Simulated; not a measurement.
# S4Au6Cs2, PBE: a self-consistent calculation at fixed positions

Program: an electronic-structure code (development build), plane waves with its own PAW datasets. The cell is a slab in vacuum. It was generated, and needn't be a real material.

## Input

Lengths are in Å, energies in eV and positions fractional. Keys for the starting density, mixing and convergence are left out.

```yaml
crystal:
  lattice:
    - [6.193223, 0.0, 0.0]
    - [-3.04899, -5.368132, 0.0]
    - [0.0, 0.0, 17.447892]
  atoms:
    - { symbol: S, position: [0.306355, 0.653453, 0.04342] }
    - { symbol: S, position: [0.317949, 0.636151, 0.331441] }
    - { symbol: S, position: [0.679809, 0.347163, 0.165478] }
    - { symbol: S, position: [0.647885, 0.32453, 0.455916] }
    - { symbol: Au, position: [0.977648, 0.491294, 0.240525] }
    - { symbol: Au, position: [0.0141, 0.503219, 0.535758] }
    - { symbol: Au, position: [0.478152, 0.983061, 0.250713] }
    - { symbol: Au, position: [0.46369, 0.97246, 0.535191] }
    - { symbol: Au, position: [0.481445, 0.500359, 0.251292] }
    - { symbol: Au, position: [0.472156, 0.460625, 0.539755] }
    - { symbol: Cs, position: [0.976539, 0.988037, 0.11296] }
    - { symbol: Cs, position: [0.961378, 0.9635, 0.396533] }
kpoints:
  mp_grid: { grid: [4, 4, 1], shift: [0.0, 0.0, 0.0] }
magnetization:
  spin_polarized: false
scf:
  occupations: { method: fermi_dirac }
  lower_state_search: "off"
hamiltonian:
  pseudopotentials: { kind: paw }
  xc: pbe
basis:
  ecutwfc: 420
```

## Result

- Free energy: -93845.6288 eV per cell, -7820.4691 eV per atom (its zero depends on the PAW datasets)
- Energy extrapolated to zero smearing: -93845.4166 eV per cell
- Valence electrons: 156
- k-points at the start of the run: 10
- Spin: not polarised

Electrons near each atom are the smooth valence density's integral over a sphere (radii in Å: S 1.32, Au 1.40, Cs 1.40). The spheres may overlap, only waves up to 11 Å⁻¹ are summed, and the values aren't ionic charges.

| Atom | Electrons |
|---|---|
| S 1 | 4.89 |
| S 2 | 5.70 |
| S 3 | 5.73 |
| S 4 | 5.52 |
| Au 5 | 18.13 |
| Au 6 | 17.72 |
| Au 7 | 17.86 |
| Au 8 | 17.74 |
| Au 9 | 18.07 |
| Au 10 | 17.81 |
| Cs 11 | 6.68 |
| Cs 12 | 6.68 |

Long-wave Fourier components of the smooth valence density, as the integral over the cell of the density times exp(-iG·r), in electrons:

| h k l | d, Å | Re | Im |
|---|---|---|---|
| 0 0 1 | 17.448 | -53.9 | -67.3 |
| 0 0 2 | 8.724 | 1.58 | -25.9 |
| 0 0 3 | 5.816 | -41.3 | 62.5 |
| 1 0 0 | 5.385 | -28.1 | -8.21 |
| 0 1 0 | 5.368 | -30.7 | 1.40 |
| 1 -1 0 | 5.344 | -29.3 | -0.42 |
| 1 0 1 | 5.146 | 18.0 | 13.1 |
| 1 0 -1 | 5.146 | 15.6 | -5.63 |
| 0 1 1 | 5.131 | 15.6 | 14.7 |
| 0 1 -1 | 5.131 | 11.7 | -6.92 |
| 1 -1 1 | 5.110 | 14.2 | 14.8 |
| 1 -1 -1 | 5.110 | 12.8 | -5.73 |
| 1 0 2 | 4.582 | 2.10 | -0.98 |
| 1 0 -2 | 4.582 | 3.64 | -8.97 |

This state isn't known to be the ground state.
